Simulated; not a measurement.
# V4F12K4, PBE: a self-consistent calculation at fixed positions

Program: an electronic-structure code (development build), plane waves with its own PAW datasets. The cell is a slab in vacuum. It was generated, and needn't be a real material.

## Input

Lengths are in Å, energies in eV and positions fractional. Keys for the starting density, mixing and convergence are left out.

```yaml
crystal:
  lattice:
    - [4.215406, 0.0, 0.0]
    - [0.013934, -4.143607, 0.0]
    - [0.0, 0.0, 26.364487]
  atoms:
    - { symbol: V, position: [0.521093, 0.508507, 0.12107] }
    - { symbol: V, position: [0.547574, 0.513992, 0.276364] }
    - { symbol: V, position: [0.59846, 0.543218, 0.432164] }
    - { symbol: V, position: [0.602419, 0.565136, 0.588442] }
    - { symbol: F, position: [0.529201, 0.510944, 0.036854] }
    - { symbol: F, position: [0.559979, 0.525204, 0.203429] }
    - { symbol: F, position: [0.600386, 0.505054, 0.347747] }
    - { symbol: F, position: [0.593034, 0.550842, 0.50685] }
    - { symbol: F, position: [0.056495, 0.513428, 0.115367] }
    - { symbol: F, position: [0.100488, 0.549538, 0.274856] }
    - { symbol: F, position: [0.124389, 0.470475, 0.427404] }
    - { symbol: F, position: [0.123333, 0.513404, 0.58236] }
    - { symbol: F, position: [0.53023, 0.972707, 0.114523] }
    - { symbol: F, position: [0.587167, 0.043688, 0.273122] }
    - { symbol: F, position: [0.616277, 0.078464, 0.429358] }
    - { symbol: F, position: [0.644227, 0.062989, 0.590899] }
    - { symbol: K, position: [0.02921, 0.014659, 0.038906] }
    - { symbol: K, position: [0.043708, 0.046642, 0.195403] }
    - { symbol: K, position: [0.08373, 0.013408, 0.351584] }
    - { symbol: K, position: [0.134136, 0.043375, 0.510827] }
kpoints:
  mp_grid: { grid: [4, 4, 1], shift: [0.0, 0.5, 0.0] }
magnetization:
  spin_polarized: false
scf:
  occupations: { method: fermi_dirac }
  lower_state_search: "off"
hamiltonian:
  pseudopotentials: { kind: paw }
  xc: pbe
basis:
  ecutwfc: 420
```

## Result

- Free energy: -27512.2454 eV per cell, -1375.6123 eV per atom (its zero depends on the PAW datasets)
- Energy extrapolated to zero smearing: -27511.7190 eV per cell
- Valence electrons: 172
- k-points at the start of the run: 8
- Spin: not polarised

Electrons near each atom are the smooth valence density's integral over a sphere (radii in Å: V 1.40, F 0.96, K 1.40). The spheres may overlap, only waves up to 11 Å⁻¹ are summed, and the values aren't ionic charges.

| Atom | Electrons |
|---|---|
| V 1 | 12.28 |
| V 2 | 12.87 |
| V 3 | 12.38 |
| V 4 | 12.02 |
| F 5 | 6.66 |
| F 6 | 6.73 |
| F 7 | 6.74 |
| F 8 | 6.72 |
| F 9 | 6.72 |
| F 10 | 6.74 |
| F 11 | 6.71 |
| F 12 | 6.70 |
| F 13 | 6.72 |
| F 14 | 6.73 |
| F 15 | 6.73 |
| F 16 | 6.69 |
| K 17 | 7.80 |
| K 18 | 7.83 |
| K 19 | 7.83 |
| K 20 | 7.83 |

Long-wave Fourier components of the smooth valence density, as its integral over the cell times exp(-iG·r), in electrons:

| h k l | d, Å | Re | Im |
|---|---|---|---|
| 0 0 1 | 26.364 | -36.4 | -72.8 |
| 0 0 2 | 13.182 | 18.1 | -24.8 |
| 0 0 3 | 8.788 | -9.70 | -0.26 |
| 0 0 4 | 6.591 | -8.64 | -24.7 |
| 0 0 5 | 5.273 | 4.22 | -9.64 |
| 0 0 6 | 4.394 | -33.2 | 18.3 |
| 1 0 0 | 4.215 | -35.9 | 14.6 |
| 1 0 1 | 4.162 | 11.3 | 6.08 |
| 1 0 -1 | 4.162 | 6.30 | -24.9 |
| 0 1 0 | 4.144 | -39.4 | 2.72 |
| 0 1 1 | 4.093 | 11.5 | 16.8 |
| 0 1 -1 | 4.093 | 12.0 | -16.0 |
| 1 0 2 | 4.015 | 0.26 | 8.66 |
| 1 0 -2 | 4.015 | -1.46 | -5.44 |

This state isn't known to be the ground state.
